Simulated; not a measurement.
# W2P, PBEsol: a self-consistent calculation at fixed positions

Program: an electronic-structure code (development build), plane waves with its own PAW datasets. The cell is a known structure type with other elements put in, at an estimated volume. It was generated, and needn't be a real material.

## Input

Lengths are in Å, energies in eV and positions fractional. Keys for the starting density, mixing and convergence are left out.

```yaml
crystal:
  lattice:
    - [0.0, 2.81945872, 2.81945872]
    - [2.81945872, 0.0, 2.81945872]
    - [2.81945872, 2.81945872, 0.0]
  atoms:
    - { symbol: W, position: [0.25, 0.25, 0.25], spin: 1, spin_axis: [-0.05263, 0.9023, -0.42789] }
    - { symbol: W, position: [0.75, 0.75, 0.75], spin: 1, spin_axis: [-0.49193, -0.79852, 0.34694] }
    - { symbol: P, position: [0.0, 0.0, 0.0] }
kpoints:
  mp_grid: { grid: [6, 6, 6], shift: [0.0, 0.0, 0.0] }
magnetization:
  noncollinear: true
  spin_orbit: false
scf:
  occupations: { method: fermi_dirac, width: 0.0478 }
hamiltonian:
  pseudopotentials: { kind: paw }
  xc: pbesol
basis:
  ecutwfc: 420
```

## Result

- Free energy: -21251.9447 eV per cell, -7083.9816 eV per atom (its zero depends on the PAW datasets)
- Energy extrapolated to zero smearing: -21251.9331 eV per cell
- Valence electrons: 33
- k-points at the start of the run: 16
- Spin: spinor wavefunctions, with every site's spin moment under 0.01 μB

Electrons near each atom are the smooth valence density's integral over a sphere (radii in Å: W 1.40, P 1.39). The spheres may overlap, only waves up to 11 Å⁻¹ are summed, and the values aren't ionic charges.

| Atom | Electrons |
|---|---|
| W 1 | 12.88 |
| W 2 | 12.88 |
| P 3 | 5.81 |

Long-wave Fourier components of the smooth valence density, as its integral over the cell times exp(-iG·r), in electrons:

| h k l | d, Å | Re | Im |
|---|---|---|---|
| 0 1 0 | 3.256 | 2.11 | 0.00 |
| 1 0 0 | 3.256 | 2.11 | 0.00 |
| 0 0 1 | 3.256 | 2.11 | 0.00 |
| 1 1 1 | 3.256 | 2.11 | 0.00 |
| 0 1 1 | 2.820 | -12.1 | 0.00 |
| 1 0 1 | 2.820 | -12.1 | 0.00 |
| 1 1 0 | 2.820 | -12.1 | 0.00 |
| 1 -1 0 | 1.994 | 8.06 | 0.00 |
| 0 1 -1 | 1.994 | 8.06 | 0.00 |
| 1 0 -1 | 1.994 | 8.06 | 0.00 |
| 1 1 2 | 1.994 | 8.06 | 0.00 |
| 1 2 1 | 1.994 | 8.06 | 0.00 |
| 2 1 1 | 1.994 | 8.06 | 0.00 |
| 1 -1 1 | 1.700 | -0.16 | 0.00 |

This state isn't known to be the ground state.
